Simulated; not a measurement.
# SrFeN2, PBE +U: a self-consistent calculation at fixed positions

Program: an electronic-structure code (development build), plane waves with its own PAW datasets. The cell is a known structure type with other elements put in, then strained and with its atoms displaced. It was generated, and needn't be a real material.

## Input

Lengths are in Å, energies in eV and positions fractional. Keys for the starting density, mixing and convergence are left out.

```yaml
crystal:
  lattice:
    - [3.926752, -0.011022, -0.013156]
    - [-0.011022, 3.947722, 0.016409]
    - [-0.011454, 0.014286, 3.411949]
  atoms:
    - { symbol: Sr, position: [0.493599, 0.524063, 0.478667] }
    - { symbol: Fe, position: [0.98029, 0.998173, 0.004169] }
    - { symbol: "N", position: [0.491045, 0.011346, 0.979805] }
    - { symbol: "N", position: [0.992315, 0.493825, 0.989394] }
kpoints:
  mp_grid: { grid: [5, 5, 5], shift: [0.0, 0.0, 0.0] }
magnetization:
  spin_polarized: true
scf:
  occupations: { method: fermi_dirac }
hamiltonian:
  pseudopotentials: { kind: paw }
  xc: pbe
  hubbard:
    projectors: all-electron-ortho-atomic
    sites: [{ species: Fe, l: d, u_eff: 1.36 }]
    double_counting: amf
basis:
  ecutwfc: 420
```

## Result

- Free energy: -8793.0153 eV per cell, -2198.2538 eV per atom (its zero depends on the PAW datasets)
- Energy extrapolated to zero smearing: -8792.9648 eV per cell
- Valence electrons: 36
- k-points at the start of the run: 63
- Spin: collinear
- Total spin moment of the cell: about 2.4 μB

Electrons near each atom are the smooth valence density's integral over a sphere (radii in Å: Sr 1.40, Fe 1.40, N 1.02). The spheres may overlap, only waves up to 11 Å⁻¹ are summed, and the values aren't ionic charges. The spin moments are the program's own, from other spheres that don't overlap.

| Atom | Electrons | Spin moment, μB |
|---|---|---|
| Sr 1 | 8.26 | 0.01 |
| Fe 2 | 16.10 | 1.99 |
| N 3 | 4.76 | 0.03 |
| N 4 | 4.75 | 0.03 |

Eigenvalues of the Hubbard occupation matrices (spin up; spin down):

- Fe 2 3d: 0.57 0.93 0.94 0.94 0.94; 0.21 0.21 0.39 0.44 0.86

Long-wave Fourier components of the smooth valence density, as its integral over the cell times exp(-iG·r), in electrons:

| h k l | d, Å | Re | Im |
|---|---|---|---|
| 0 1 0 | 3.948 | 6.72 | 0.63 |
| 1 0 0 | 3.927 | 6.57 | 1.32 |
| 0 0 1 | 3.412 | 14.1 | -0.31 |
| 1 -1 0 | 2.792 | 8.58 | 1.61 |
| 1 1 0 | 2.776 | 8.55 | 0.78 |
| 0 1 1 | 2.592 | 14.2 | -0.35 |
| 1 0 -1 | 2.584 | 14.0 | 1.34 |
| 0 1 -1 | 2.571 | 13.8 | -1.17 |
| 1 0 1 | 2.567 | 13.9 | 1.46 |
| 1 -1 -1 | 2.172 | 1.46 | 1.22 |
| 1 1 1 | 2.155 | 1.58 | 0.31 |
| 1 1 -1 | 2.152 | 1.57 | 2.38 |
| 1 -1 1 | 2.149 | 1.79 | -0.85 |
| 0 2 0 | 1.974 | 14.4 | -0.60 |

This state isn't known to be the ground state.
